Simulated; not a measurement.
# NaNiCr2F11, r2SCAN: a self-consistent calculation at fixed positions

Program: an electronic-structure code (development build), plane waves with its own PAW datasets. The cell is a known structure type with other elements put in, at an estimated volume. It was generated, and needn't be a real material.

## Input

Lengths are in Å, energies in eV and positions fractional. Keys for the starting density, mixing and convergence are left out.

```yaml
crystal:
  lattice:
    - [4.51535189, 3.35029151, 0.0]
    - [4.51535189, -3.35029151, 0.0]
    - [3.39478745, 0.0, -6.89304551]
  atoms:
    - { symbol: Na, position: [0.0, 0.0, 0.0] }
    - { symbol: Ni, position: [0.0, 0.0, 0.5] }
    - { symbol: Cr, position: [0.50168, 0.50168, 0.76714] }
    - { symbol: Cr, position: [0.49832, 0.49832, 0.23286] }
    - { symbol: F, position: [0.5, 0.5, 0.5] }
    - { symbol: F, position: [0.331, 0.669, 0.0] }
    - { symbol: F, position: [0.669, 0.331, 0.0] }
    - { symbol: F, position: [0.2537, 0.2537, 0.3511] }
    - { symbol: F, position: [0.7463, 0.7463, 0.6489] }
    - { symbol: F, position: [0.2652, 0.2652, 0.8918] }
    - { symbol: F, position: [0.7348, 0.7348, 0.1082] }
    - { symbol: F, position: [0.222, 0.8012, 0.6926] }
    - { symbol: F, position: [0.1988, 0.778, 0.3074] }
    - { symbol: F, position: [0.778, 0.1988, 0.3074] }
    - { symbol: F, position: [0.8012, 0.222, 0.6926] }
kpoints:
  mp_grid: { grid: [4, 4, 3], shift: [0.0, 0.0, 0.0] }
magnetization:
  spin_polarized: false
scf:
  occupations: { method: fermi_dirac }
  lower_state_search: "off"
hamiltonian:
  pseudopotentials: { kind: paw }
  xc: r2scan
basis:
  ecutwfc: 500
```

## Result

- Free energy: -23007.0321 eV per cell, -1533.8021 eV per atom (its zero depends on the PAW datasets)
- Energy extrapolated to zero smearing: -23006.6793 eV per cell
- Valence electrons: 132
- k-points at the start of the run: 17
- Spin: not polarised

Electrons near each atom are the smooth valence density's integral over a sphere (radii in Å: Na 1.40, Ni 1.38, Cr 1.40, F 0.96). The spheres may overlap, only waves up to 11 Å⁻¹ are summed, and the values aren't ionic charges.

| Atom | Electrons |
|---|---|
| Na 1 | 8.43 |
| Ni 2 | 17.15 |
| Cr 3 | 13.40 |
| Cr 4 | 13.40 |
| F 5 | 6.68 |
| F 6 | 6.68 |
| F 7 | 6.68 |
| F 8 | 6.68 |
| F 9 | 6.68 |
| F 10 | 6.66 |
| F 11 | 6.66 |
| F 12 | 6.67 |
| F 13 | 6.67 |
| F 14 | 6.67 |
| F 15 | 6.67 |

Long-wave Fourier components of the smooth valence density, as its integral over the cell times exp(-iG·r), in electrons:

| h k l | d, Å | Re | Im |
|---|---|---|---|
| 0 0 1 | 6.893 | -6.02 | 0.00 |
| 0 1 0 | 5.163 | -7.41 | 0.00 |
| 1 0 0 | 5.163 | -7.41 | 0.00 |
| 0 1 1 | 4.838 | -15.2 | 0.00 |
| 1 0 1 | 4.838 | -15.2 | 0.00 |
| 1 1 1 | 4.457 | -7.26 | 0.00 |
| 1 1 0 | 4.051 | 61.4 | 0.00 |
| 0 1 -1 | 3.667 | -10.1 | 0.00 |
| 1 0 -1 | 3.667 | -10.1 | 0.00 |
| 1 1 2 | 3.496 | -1.62 | 0.00 |
| 0 0 2 | 3.446 | 1.04 | 0.00 |
| 1 -1 0 | 3.350 | 42.6 | 0.00 |
| 0 1 2 | 3.333 | 45.8 | 0.00 |
| 1 0 2 | 3.333 | 45.8 | 0.00 |

This state isn't known to be the ground state.
